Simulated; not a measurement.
# EuAs2Ag2, PBE: a self-consistent calculation at fixed positions

Program: an electronic-structure code (development build), plane waves with its own PAW datasets. The cell is a crystal's, with a point defect. It was generated, and needn't be a real material.

## Input

Lengths are in Å, energies in eV and positions fractional. Keys for the starting density, mixing and convergence are left out.

```yaml
crystal:
  lattice:
    - [2.170374, 3.866778, -0.057258]
    - [-2.183466, 3.874337, 0.016481]
    - [-0.132373, -0.042263, 7.594342]
  atoms:
    - { symbol: Eu, position: [0.91661, 0.028386, 0.043316] }
    - { symbol: As, position: [0.395109, 0.320339, 0.301304] }
    - { symbol: As, position: [0.706413, 0.652414, 0.740235] }
    - { symbol: Ag, position: [0.455062, 0.342383, 0.734253] }
    - { symbol: Ag, position: [0.710918, 0.663218, 0.246814] }
kpoints:
  mp_grid: { grid: [5, 5, 3], shift: [0.0, 0.5, 0.5] }
magnetization:
  spin_polarized: false
scf:
  occupations: { method: fermi_dirac }
  lower_state_search: "off"
hamiltonian:
  pseudopotentials: { kind: paw }
  xc: pbe
basis:
  ecutwfc: 420
```

## Result

- Free energy: -33653.2080 eV per cell, -6730.6416 eV per atom (its zero depends on the PAW datasets)
- Energy extrapolated to zero smearing: -33652.7665 eV per cell
- Valence electrons: 85
- k-points at the start of the run: 38
- Spin: not polarised

Electrons near each atom are the smooth valence density's integral over a sphere (radii in Å: Eu 1.40, As 1.40, Ag 1.40). The spheres may overlap, only waves up to 11 Å⁻¹ are summed, and the values aren't ionic charges.

| Atom | Electrons |
|---|---|
| Eu 1 | 14.77 |
| As 2 | 14.07 |
| As 3 | 14.19 |
| Ag 4 | 18.28 |
| Ag 5 | 18.24 |

Long-wave Fourier components of the smooth valence density, as its integral over the cell times exp(-iG·r), in electrons:

| h k l | d, Å | Re | Im |
|---|---|---|---|
| 0 0 1 | 7.591 | 7.92 | -3.48 |
| 1 1 0 | 3.870 | -4.87 | 9.92 |
| 0 1 0 | 3.800 | -15.7 | -2.77 |
| 0 0 2 | 3.795 | -39.5 | -3.93 |
| 1 0 0 | 3.788 | -19.7 | 19.9 |
| 1 1 -1 | 3.463 | 13.6 | -7.23 |
| 1 0 -1 | 3.438 | 11.2 | 14.4 |
| 1 1 1 | 3.433 | 6.91 | 5.56 |
| 0 1 1 | 3.432 | 16.9 | -2.93 |
| 0 1 -1 | 3.365 | 7.97 | 7.06 |
| 1 0 1 | 3.342 | 14.5 | 0.32 |
| 1 0 -2 | 2.729 | 22.2 | -3.04 |
| 1 1 -2 | 2.725 | 22.3 | 4.85 |
| 0 1 2 | 2.719 | 31.9 | -7.28 |

This state isn't known to be the ground state.
